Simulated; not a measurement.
# Pd2Si2Zr, a composed functional: a self-consistent calculation at fixed positions

Program: an electronic-structure code (development build), plane waves with its own PAW datasets. The cell is a known structure type with other elements put in, then strained and with its atoms displaced. It was generated, and needn't be a real material.

## Input

Lengths are in Å, energies in eV and positions fractional. Keys for the starting density, mixing and convergence are left out.

```yaml
crystal:
  lattice:
    - [0.003901, 3.89418, 0.003147]
    - [3.920989, 0.003901, 0.002387]
    - [1.95957, 1.94525, -4.718426]
  atoms:
    - { symbol: Pd, position: [0.734214, 0.287567, 0.498399] }
    - { symbol: Pd, position: [0.240648, 0.742356, 0.511246] }
    - { symbol: Si, position: [0.385895, 0.397301, 0.237518] }
    - { symbol: Si, position: [0.60555, 0.602589, 0.754175] }
    - { symbol: Zr, position: [0.016481, 0.001382, 0.010364] }
kpoints:
  mp_grid: { grid: [5, 5, 4], shift: [0.5, 0.0, 0.0] }
magnetization:
  spin_polarized: false
scf:
  occupations: { method: fermi_dirac, width: 0.0377 }
  lower_state_search: "off"
hamiltonian:
  pseudopotentials: { kind: paw }
  xc: { exchange: r2scan, correlation: pbe }
basis:
  ecutwfc: 500
```

## Result

- Free energy: -19445.9819 eV per cell, -3889.1964 eV per atom (its zero depends on the PAW datasets)
- Energy extrapolated to zero smearing: -19445.9794 eV per cell
- Valence electrons: 56
- k-points at the start of the run: 51
- Spin: not polarised

Electrons near each atom are the smooth valence density's integral over a sphere (radii in Å: Pd 1.40, Si 1.40, Zr 1.40). The spheres may overlap, only waves up to 11 Å⁻¹ are summed, and the values aren't ionic charges.

| Atom | Electrons |
|---|---|
| Pd 1 | 18.09 |
| Pd 2 | 18.05 |
| Si 3 | 4.28 |
| Si 4 | 4.55 |
| Zr 5 | 9.94 |

Long-wave Fourier components of the smooth valence density, as its integral over the cell times exp(-iG·r), in electrons:

| h k l | d, Å | Re | Im |
|---|---|---|---|
| 0 0 1 | 4.721 | -20.9 | 0.35 |
| 0 1 0 | 3.623 | 0.61 | 0.29 |
| 0 1 1 | 3.620 | 7.60 | -0.93 |
| 1 0 0 | 3.602 | 3.89 | -0.88 |
| 1 0 1 | 3.598 | 6.31 | -1.27 |
| 1 1 1 | 2.766 | -14.9 | 0.15 |
| 1 -1 0 | 2.760 | -14.2 | -4.20 |
| 0 1 -1 | 2.456 | 8.50 | 0.02 |
| 0 1 2 | 2.453 | 3.96 | -0.39 |
| 1 0 -1 | 2.450 | 4.62 | -0.22 |
| 1 0 2 | 2.446 | 3.03 | -1.01 |
| 1 1 0 | 2.389 | 23.0 | -0.76 |
| 1 1 2 | 2.384 | 22.7 | -2.46 |
| 1 -1 -1 | 2.383 | 22.4 | 3.64 |

This state isn't known to be the ground state.
